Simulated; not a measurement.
# Li4S2O6, r2SCAN: a self-consistent calculation at fixed positions

Program: an electronic-structure code (development build), plane waves with its own PAW datasets. The cell is a known structure type with other elements put in, then strained and with its atoms displaced. It was generated, and needn't be a real material.

## Input

Lengths are in Å, energies in eV and positions fractional. Keys for the starting density, mixing and convergence are left out.

```yaml
crystal:
  lattice:
    - [4.772663, 0.006141, -0.001304]
    - [2.38053, -4.538111, -0.015265]
    - [1.243845, -0.040155, -12.852271]
  atoms:
    - { symbol: Li, position: [0.957378, 0.678566, 0.064967] }
    - { symbol: Li, position: [0.367878, 0.675634, 0.940131] }
    - { symbol: Li, position: [0.052673, 0.30373, 0.934439] }
    - { symbol: Li, position: [0.633342, 0.318933, 0.065968] }
    - { symbol: S, position: [0.260916, 0.998024, 0.160975] }
    - { symbol: S, position: [0.732774, 0.003224, 0.843075] }
    - { symbol: O, position: [0.333252, 0.689772, 0.084707] }
    - { symbol: O, position: [0.975764, 0.698353, 0.914743] }
    - { symbol: O, position: [0.663419, 0.297135, 0.918899] }
    - { symbol: O, position: [0.038596, 0.293631, 0.082817] }
    - { symbol: O, position: [0.637512, 0.005587, 0.135196] }
    - { symbol: O, position: [0.364512, 0.998699, 0.86341] }
kpoints:
  mp_grid: { grid: [4, 4, 2], shift: [0.0, 0.5, 0.5] }
magnetization:
  spin_polarized: false
scf:
  occupations: { method: fermi_dirac }
  lower_state_search: "off"
hamiltonian:
  pseudopotentials: { kind: paw }
  xc: r2scan
basis:
  ecutwfc: 500
```

## Result

- Free energy: -6046.2873 eV per cell, -503.8573 eV per atom (its zero depends on the PAW datasets)
- Energy extrapolated to zero smearing: -6046.2873 eV per cell
- Valence electrons: 60
- k-points at the start of the run: 16
- Spin: not polarised

Electrons near each atom are the smooth valence density's integral over a sphere (radii in Å: Li 1.40, S 1.32, O 0.95). The spheres may overlap, only waves up to 11 Å⁻¹ are summed, and the values aren't ionic charges.

| Atom | Electrons |
|---|---|
| Li 1 | 4.27 |
| Li 2 | 4.39 |
| Li 3 | 4.27 |
| Li 4 | 4.55 |
| S 5 | 5.76 |
| S 6 | 5.99 |
| O 7 | 5.72 |
| O 8 | 5.73 |
| O 9 | 5.76 |
| O 10 | 5.73 |
| O 11 | 5.64 |
| O 12 | 5.68 |

Long-wave Fourier components of the smooth valence density, as its integral over the cell times exp(-iG·r), in electrons:

| h k l | d, Å | Re | Im |
|---|---|---|---|
| 0 0 1 | 12.852 | 45.0 | -0.15 |
| 0 0 2 | 6.426 | 12.9 | -0.09 |
| 0 1 0 | 4.541 | 7.96 | -0.52 |
| 0 1 1 | 4.290 | 1.64 | -0.30 |
| 0 0 3 | 4.284 | -12.9 | 0.04 |
| 0 1 -1 | 4.273 | 1.85 | -0.65 |
| 1 0 0 | 4.215 | -1.31 | -0.60 |
| 1 1 0 | 4.204 | -0.48 | 0.79 |
| 1 0 1 | 4.107 | -3.01 | -0.42 |
| 1 1 1 | 4.104 | -2.23 | 0.35 |
| 1 0 -1 | 3.910 | 3.76 | -0.41 |
| 1 1 -1 | 3.895 | 4.43 | 1.03 |
| 0 1 2 | 3.720 | -9.71 | 0.00 |
| 0 1 -2 | 3.697 | -9.36 | -0.72 |

This state isn't known to be the ground state.
